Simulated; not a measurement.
# Co3P, r2SCAN +U with spin-orbit coupling: a self-consistent calculation at fixed positions

Program: an electronic-structure code (development build), plane waves with its own PAW datasets. The cell is a known structure type with other elements put in, at an estimated volume. It was generated, and needn't be a real material.

## Input

Lengths are in Å, energies in eV and positions fractional. Keys for the starting density, mixing and convergence are left out.

```yaml
crystal:
  lattice:
    - [3.674164, 0.0, 0.0]
    - [0.0, 3.674164, 0.0]
    - [0.0, 0.0, 3.674164]
  atoms:
    - { symbol: Co, position: [0.0, 0.5, 0.5] }
    - { symbol: Co, position: [0.5, 0.0, 0.5] }
    - { symbol: Co, position: [0.5, 0.5, 0.0] }
    - { symbol: P, position: [0.0, 0.0, 0.0] }
kpoints:
  mp_grid: { grid: [5, 5, 5], shift: [0.0, 0.0, 0.0] }
magnetization:
  noncollinear: true
  spin_orbit: true
scf:
  occupations: { method: fermi_dirac }
hamiltonian:
  pseudopotentials: { kind: paw_fr }
  xc: r2scan
  hubbard:
    projectors: all-electron-ortho-atomic
    sites: [{ species: Co, l: d, u_eff: 5.23 }]
    double_counting: amf
basis:
  ecutwfc: 500
```

## Result

- Free energy: -16151.6467 eV per cell, -4037.9117 eV per atom (its zero depends on the PAW datasets)
- Energy extrapolated to zero smearing: -16151.6131 eV per cell
- Valence electrons: 56
- k-points at the start of the run: 63 (the crystal's symmetry wasn't imposed)
- Spin: spinor wavefunctions, with every site's spin moment under 0.01 μB

Electrons near each atom are the smooth valence density's integral over a sphere (radii in Å: Co 1.39, P 1.39). The spheres may overlap, only waves up to 11 Å⁻¹ are summed, and the values aren't ionic charges.

| Atom | Electrons |
|---|---|
| Co 1 | 16.68 |
| Co 2 | 16.68 |
| Co 3 | 16.68 |
| P 4 | 4.77 |

Eigenvalues of the Hubbard occupation matrices (spin and orbital together):

- Co 1 3d: 0.09 0.09 0.88 0.88 0.95 0.95 0.96 0.96 0.98 0.98
- Co 2 3d: 0.09 0.09 0.88 0.88 0.95 0.95 0.96 0.96 0.98 0.98
- Co 3 3d: 0.09 0.09 0.88 0.88 0.95 0.95 0.96 0.96 0.98 0.98

Long-wave Fourier components of the smooth valence density, as its integral over the cell times exp(-iG·r), in electrons:

| h k l | d, Å | Re | Im |
|---|---|---|---|
| 0 0 1 | 3.674 | -11.3 | 0.00 |
| 0 1 0 | 3.674 | -11.3 | 0.00 |
| 1 0 0 | 3.674 | -11.3 | 0.00 |
| 0 1 1 | 2.598 | -10.3 | 0.00 |
| 0 1 -1 | 2.598 | -10.3 | 0.00 |
| 1 0 1 | 2.598 | -10.3 | 0.00 |
| 1 0 -1 | 2.598 | -10.3 | 0.00 |
| 1 1 0 | 2.598 | -10.3 | 0.00 |
| 1 -1 0 | 2.598 | -10.3 | 0.00 |
| 1 1 1 | 2.121 | 30.6 | 0.00 |
| 1 1 -1 | 2.121 | 30.6 | 0.00 |
| 1 -1 1 | 2.121 | 30.6 | 0.00 |
| 1 -1 -1 | 2.121 | 30.6 | 0.00 |
| 0 0 2 | 1.837 | 26.7 | 0.00 |

A later search on this cell and these settings reached a state 933 meV per atom lower, so the state above isn't the ground state.
